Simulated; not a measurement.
# Ge2Ca4, r2SCAN: a self-consistent calculation at fixed positions

Program: an electronic-structure code (development build), plane waves with its own PAW datasets. The cell matches entry 1535808 of the Crystallography Open Database, at 1.012 times its volume per atom.

## Input

Lengths are in Å, energies in eV and positions fractional. Keys for the starting density, mixing and convergence are left out.

```yaml
crystal:
  lattice:
    - [2.764777, 4.788733, 0.0]
    - [-2.764777, 4.788733, 0.0]
    - [0.0, 0.0, 7.200369]
  atoms:
    - { symbol: Ge, position: [0.3333, 0.3334, 0.276] }
    - { symbol: Ge, position: [0.6666, 0.6667, 0.776] }
    - { symbol: Ca, position: [0.0, 0.0, 0.028] }
    - { symbol: Ca, position: [0.0, 0.0, 0.528] }
    - { symbol: Ca, position: [0.3333, 0.3334, 0.796] }
    - { symbol: Ca, position: [0.6666, 0.6667, 0.296] }
kpoints:
  mp_grid: { grid: [4, 4, 3], shift: [0.0, 0.0, 0.5] }
magnetization:
  spin_polarized: false
scf:
  occupations: { method: gaussian, width: 0.0798 }
  lower_state_search: "off"
hamiltonian:
  pseudopotentials: { kind: paw }
  xc: r2scan
basis:
  ecutwfc: 500
```

## Result

- Free energy: -15895.6660 eV per cell, -2649.2777 eV per atom (its zero depends on the PAW datasets)
- Energy extrapolated to zero smearing: -15895.6660 eV per cell
- Valence electrons: 68
- k-points at the start of the run: 17
- Spin: not polarised

Electrons near each atom are the smooth valence density's integral over a sphere (radii in Å: Ge 1.40, Ca 1.40). The spheres may overlap, only waves up to 11 Å⁻¹ are summed, and the values aren't ionic charges.

| Atom | Electrons |
|---|---|
| Ge 1 | 12.72 |
| Ge 2 | 12.72 |
| Ca 3 | 8.36 |
| Ca 4 | 8.36 |
| Ca 5 | 8.38 |
| Ca 6 | 8.38 |

Long-wave Fourier components of the smooth valence density, as the integral over the cell of the density times exp(-iG·r), in electrons:

| h k l | d, Å | Re | Im |
|---|---|---|---|
| 0 1 0 | 4.789 | -4.61 | 0.01 |
| 1 0 0 | 4.789 | -4.61 | -0.01 |
| 1 1 0 | 4.789 | -4.60 | 0.00 |
| 0 1 1 | 3.987 | -7.98 | -0.17 |
| 0 1 -1 | 3.987 | 7.98 | -0.18 |
| 1 0 1 | 3.987 | -7.98 | -0.18 |
| 1 0 -1 | 3.987 | 7.98 | -0.17 |
| 1 1 1 | 3.987 | 7.98 | 0.18 |
| 1 1 -1 | 3.987 | -7.98 | 0.18 |
| 0 0 2 | 3.600 | -19.0 | 9.44 |
| 0 1 2 | 2.878 | 23.4 | -9.64 |
| 0 1 -2 | 2.878 | 23.4 | 9.63 |
| 1 0 2 | 2.878 | 23.4 | -9.63 |
| 1 0 -2 | 2.878 | 23.4 | 9.64 |

This state isn't known to be the ground state.
